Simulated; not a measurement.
# KHoS2, r2SCAN: a self-consistent calculation at fixed positions

Program: an electronic-structure code (development build), plane waves with its own PAW datasets. The cell is strained, with displaced atoms. It was generated, and needn't be a real material.

## Input

Lengths are in Å, energies in eV and positions fractional. Keys for the starting density, mixing and convergence are left out.

```yaml
crystal:
  lattice:
    - [3.956636, 0.000485, -0.052731]
    - [-1.977898, 3.392449, 0.006081]
    - [-2.074081, 1.088055, 7.18897]
  atoms:
    - { symbol: K, position: [0.013838, 0.005918, 0.988625] }
    - { symbol: Ho, position: [0.487572, 0.49678, 0.503245] }
    - { symbol: S, position: [0.190925, 0.773206, 0.686932] }
    - { symbol: S, position: [0.749531, 0.214939, 0.304846] }
kpoints:
  mp_grid: { grid: [5, 5, 3], shift: [0.5, 0.5, 0.5] }
magnetization:
  spin_polarized: false
scf:
  occupations: { method: gaussian, width: 0.0134 }
  lower_state_search: standard
hamiltonian:
  pseudopotentials: { kind: paw }
  xc: r2scan
basis:
  ecutwfc: 500
```

## Result

- Free energy: -14689.6117 eV per cell, -3672.4029 eV per atom (its zero depends on the PAW datasets)
- Energy extrapolated to zero smearing: -14689.6096 eV per cell
- Valence electrons: 42
- k-points at the start of the run: 38
- Spin: not polarised

Electrons near each atom are the smooth valence density's integral over a sphere (radii in Å: K 1.40, Ho 1.40, S 1.32). The spheres may overlap, only waves up to 11 Å⁻¹ are summed, and the values aren't ionic charges.

| Atom | Electrons |
|---|---|
| K 1 | 7.87 |
| Ho 2 | 18.99 |
| S 3 | 5.51 |
| S 4 | 5.44 |

Long-wave Fourier components of the smooth valence density, as the integral over the cell of the density times exp(-iG·r), in electrons:

| h k l | d, Å | Re | Im |
|---|---|---|---|
| 0 0 1 | 7.167 | -15.0 | 0.83 |
| 0 0 2 | 3.583 | 15.6 | -0.06 |
| 1 -1 -1 | 3.384 | -8.93 | -1.80 |
| 1 0 0 | 3.360 | -7.70 | -1.39 |
| 0 1 0 | 3.357 | -7.72 | -0.44 |
| 1 0 -1 | 3.284 | 13.6 | -0.45 |
| 1 -1 0 | 3.241 | 13.9 | -0.31 |
| 0 1 1 | 3.224 | 13.6 | -0.20 |
| 1 -1 -2 | 2.906 | 22.7 | 0.84 |
| 0 1 -1 | 2.885 | 22.3 | 0.06 |
| 1 0 1 | 2.847 | 21.9 | 1.57 |
| 1 0 -2 | 2.714 | -5.71 | -2.20 |
| 1 -1 1 | 2.653 | -5.08 | 0.13 |
| 0 1 2 | 2.648 | -5.69 | 0.92 |

This state isn't known to be the ground state. Spin polarisation was switched off, and a magnetic state may lie much lower.
